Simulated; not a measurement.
# Hf6Te6Ge6, PBE: a self-consistent calculation at fixed positions

Program: an electronic-structure code (development build), plane waves with its own PAW datasets. The cell is a slab in vacuum. It was generated, and needn't be a real material.

## Input

Lengths are in Å, energies in eV and positions fractional. Keys for the starting density, mixing and convergence are left out.

```yaml
crystal:
  lattice:
    - [8.5185, 0.0, 0.0]
    - [0.030997, 3.879258, 0.0]
    - [0.0, 0.0, 19.002443]
  atoms:
    - { symbol: Hf, position: [0.278896, 0.002388, 0.05342] }
    - { symbol: Hf, position: [0.232536, 0.99713, 0.255837] }
    - { symbol: Hf, position: [0.268569, 0.997368, 0.465696] }
    - { symbol: Hf, position: [0.755024, 0.450699, 0.156354] }
    - { symbol: Hf, position: [0.760857, 0.465868, 0.356428] }
    - { symbol: Hf, position: [0.767271, 0.469795, 0.560294] }
    - { symbol: Te, position: [0.600631, 0.971542, 0.04979] }
    - { symbol: Te, position: [0.625501, 0.032847, 0.246181] }
    - { symbol: Te, position: [0.625322, 0.971055, 0.452119] }
    - { symbol: Te, position: [0.376195, 0.498313, 0.152884] }
    - { symbol: Te, position: [0.395733, 0.490885, 0.35666] }
    - { symbol: Te, position: [0.374386, 0.497104, 0.573151] }
    - { symbol: Ge, position: [0.984978, 0.965811, 0.147812] }
    - { symbol: Ge, position: [0.993884, 0.936353, 0.349238] }
    - { symbol: Ge, position: [0.018454, 0.97705, 0.564221] }
    - { symbol: Ge, position: [0.998544, 0.48762, 0.059752] }
    - { symbol: Ge, position: [0.008863, 0.474589, 0.249925] }
    - { symbol: Ge, position: [0.001481, 0.460729, 0.457084] }
kpoints:
  mp_grid: { grid: [2, 5, 1], shift: [0.0, 0.0, 0.0] }
magnetization:
  spin_polarized: false
scf:
  occupations: { method: fermi_dirac }
  lower_state_search: "off"
hamiltonian:
  pseudopotentials: { kind: paw }
  xc: pbe
basis:
  ecutwfc: 420
```

## Result

- Free energy: -161982.6354 eV per cell, -8999.0353 eV per atom (its zero depends on the PAW datasets)
- Energy extrapolated to zero smearing: -161982.5039 eV per cell
- Valence electrons: 336
- k-points at the start of the run: 6
- Spin: not polarised

Electrons near each atom are the smooth valence density's integral over a sphere (radii in Å: Hf 1.40, Te 1.40, Ge 1.40). The spheres may overlap, only waves up to 11 Å⁻¹ are summed, and the values aren't ionic charges.

| Atom | Electrons |
|---|---|
| Hf 1 | 23.89 |
| Hf 2 | 23.98 |
| Hf 3 | 23.84 |
| Hf 4 | 24.07 |
| Hf 5 | 23.99 |
| Hf 6 | 23.71 |
| Te 7 | 14.19 |
| Te 8 | 14.31 |
| Te 9 | 14.25 |
| Te 10 | 14.26 |
| Te 11 | 14.21 |
| Te 12 | 14.10 |
| Ge 13 | 13.16 |
| Ge 14 | 13.09 |
| Ge 15 | 12.78 |
| Ge 16 | 12.89 |
| Ge 17 | 13.16 |
| Ge 18 | 12.96 |

Long-wave Fourier components of the smooth valence density, as the integral over the cell of the density times exp(-iG·r), in electrons:

| h k l | d, Å | Re | Im |
|---|---|---|---|
| 0 0 1 | 19.002 | -54.8 | -155 |
| 0 0 2 | 9.501 | 39.1 | -43.5 |
| 1 0 0 | 8.518 | 14.3 | -0.20 |
| 1 0 1 | 7.773 | -8.05 | -21.1 |
| 1 0 -1 | 7.773 | -7.77 | -3.12 |
| 1 0 2 | 6.342 | -3.67 | -12.4 |
| 1 0 -2 | 6.342 | -8.35 | -7.13 |
| 0 0 3 | 6.334 | -27.8 | -12.2 |
| 1 0 3 | 5.083 | -11.7 | 3.07 |
| 1 0 -3 | 5.083 | 0.29 | -14.8 |
| 0 0 4 | 4.751 | 2.18 | -46.5 |
| 2 0 0 | 4.259 | -46.9 | 15.6 |
| 2 0 1 | 4.156 | 10.6 | 10.9 |
| 2 0 -1 | 4.156 | 16.1 | -31.0 |

This state isn't known to be the ground state.
